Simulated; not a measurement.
# H4, PBE: a self-consistent calculation at fixed positions

Program: an electronic-structure code (development build), plane waves with its own PAW datasets. The cell matches entry 1541654 of the Crystallography Open Database, at 0.974 times its volume per atom.

## Input

Lengths are in Å, energies in eV and positions fractional. Keys for the starting density, mixing and convergence are left out.

```yaml
crystal:
  lattice:
    - [5.037044, 0.0, 0.0]
    - [0.0, 5.037044, 0.0]
    - [0.0, 0.0, 5.037044]
  atoms:
    - { symbol: H, position: [0.0, 0.0, 0.0] }
    - { symbol: H, position: [0.5, 0.0, 0.5] }
    - { symbol: H, position: [0.5, 0.5, 0.0] }
    - { symbol: H, position: [0.0, 0.5, 0.5] }
kpoints:
  mp_grid: { grid: [4, 4, 4], shift: [0.5, 0.5, 0.5] }
magnetization:
  spin_polarized: false
scf:
  occupations: { method: fermi_dirac }
  lower_state_search: "off"
hamiltonian:
  pseudopotentials: { kind: paw }
  xc: pbe
basis:
  ecutwfc: 420
```

## Result

- Free energy: -51.4917 eV per cell, -12.8729 eV per atom (its zero depends on the PAW datasets)
- Energy extrapolated to zero smearing: -51.3786 eV per cell
- Valence electrons: 4
- k-points at the start of the run: 4
- Spin: not polarised

Electrons near each atom are the smooth valence density's integral over a sphere (radii in Å: H 0.66). The spheres may overlap, only waves up to 11 Å⁻¹ are summed, and the values aren't ionic charges.

| Atom | Electrons |
|---|---|
| H 1 | 0.39 |
| H 2 | 0.39 |
| H 3 | 0.39 |
| H 4 | 0.39 |

Long-wave Fourier components of the smooth valence density, as its integral over the cell times exp(-iG·r), in electrons:

| h k l | d, Å | Re | Im |
|---|---|---|---|
| 1 1 1 | 2.908 | 1.97 | 0.00 |
| 1 1 -1 | 2.908 | 1.97 | 0.00 |
| 1 -1 1 | 2.908 | 1.97 | 0.00 |
| 1 -1 -1 | 2.908 | 1.97 | 0.00 |
| 0 0 2 | 2.518 | 1.65 | 0.00 |
| 0 2 0 | 2.518 | 1.65 | 0.00 |
| 2 0 0 | 2.518 | 1.65 | 0.00 |
| 0 2 2 | 1.781 | 0.95 | 0.00 |
| 0 2 -2 | 1.781 | 0.95 | 0.00 |
| 2 0 2 | 1.781 | 0.95 | 0.00 |
| 2 0 -2 | 1.781 | 0.95 | 0.00 |
| 2 2 0 | 1.781 | 0.95 | 0.00 |
| 2 -2 0 | 1.781 | 0.95 | 0.00 |

This state isn't known to be the ground state.
